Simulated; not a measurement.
# Cd2V6Be, r2SCAN: a self-consistent calculation at fixed positions

Program: an electronic-structure code (development build), plane waves with its own PAW datasets. The cell is a crystal's, with a point defect. It was generated, and needn't be a real material.

## Input

Lengths are in Å, energies in eV and positions fractional. Keys for the starting density, mixing and convergence are left out.

```yaml
crystal:
  lattice:
    - [5.155252, 0.036129, -5.133658]
    - [0.011443, 5.133254, -0.024685]
    - [5.166122, -0.013242, 5.144528]
  atoms:
    - { symbol: Cd, position: [0.00546, 0.00503, 0.004366] }
    - { symbol: Cd, position: [0.480223, 0.940665, 0.484046] }
    - { symbol: V, position: [0.975649, 0.033908, 0.49537] }
    - { symbol: V, position: [0.488066, 0.987345, 0.018209] }
    - { symbol: V, position: [0.244902, 0.540917, 0.762174] }
    - { symbol: V, position: [0.692906, 0.511654, 0.247482] }
    - { symbol: V, position: [0.254444, 0.551306, 0.214196] }
    - { symbol: V, position: [0.730477, 0.483706, 0.751252] }
    - { symbol: Be, position: [0.535135, 0.543716, 0.453898] }
kpoints:
  mp_grid: { grid: [3, 4, 3], shift: [0.5, 0.0, 0.0] }
magnetization:
  spin_polarized: false
scf:
  occupations: { method: fermi_dirac }
  lower_state_search: "off"
hamiltonian:
  pseudopotentials: { kind: paw }
  xc: r2scan
basis:
  ecutwfc: 500
```

## Result

- Free energy: -34108.3282 eV per cell, -3789.8142 eV per atom (its zero depends on the PAW datasets)
- Energy extrapolated to zero smearing: -34107.9445 eV per cell
- Valence electrons: 120
- k-points at the start of the run: 19
- Spin: not polarised

Electrons near each atom are the smooth valence density's integral over a sphere (radii in Å: Cd 1.40, V 1.40, Be 1.31). The spheres may overlap, only waves up to 11 Å⁻¹ are summed, and the values aren't ionic charges.

| Atom | Electrons |
|---|---|
| Cd 1 | 18.50 |
| Cd 2 | 18.68 |
| V 3 | 11.33 |
| V 4 | 11.38 |
| V 5 | 11.36 |
| V 6 | 11.73 |
| V 7 | 11.43 |
| V 8 | 11.38 |
| Be 9 | 2.53 |

Long-wave Fourier components of the smooth valence density, as its integral over the cell times exp(-iG·r), in electrons:

| h k l | d, Å | Re | Im |
|---|---|---|---|
| 0 0 1 | 7.291 | 2.26 | -4.29 |
| 1 0 0 | 7.275 | -7.23 | -2.47 |
| 1 0 1 | 5.161 | 13.3 | 1.45 |
| 1 0 -1 | 5.139 | 14.4 | -10.1 |
| 0 1 0 | 5.133 | 10.8 | 10.6 |
| 1 1 0 | 4.214 | 14.0 | -11.8 |
| 0 1 -1 | 4.204 | -3.72 | 0.59 |
| 0 1 1 | 4.190 | 2.38 | -6.13 |
| 1 -1 0 | 4.175 | -0.35 | 7.67 |
| 1 1 -1 | 3.649 | 11.6 | 8.44 |
| 1 1 1 | 3.647 | 8.62 | 8.06 |
| 0 0 2 | 3.645 | 12.8 | -1.68 |
| 2 0 0 | 3.638 | 14.0 | -2.03 |
| 1 -1 1 | 3.631 | 11.3 | -6.70 |

This state isn't known to be the ground state.
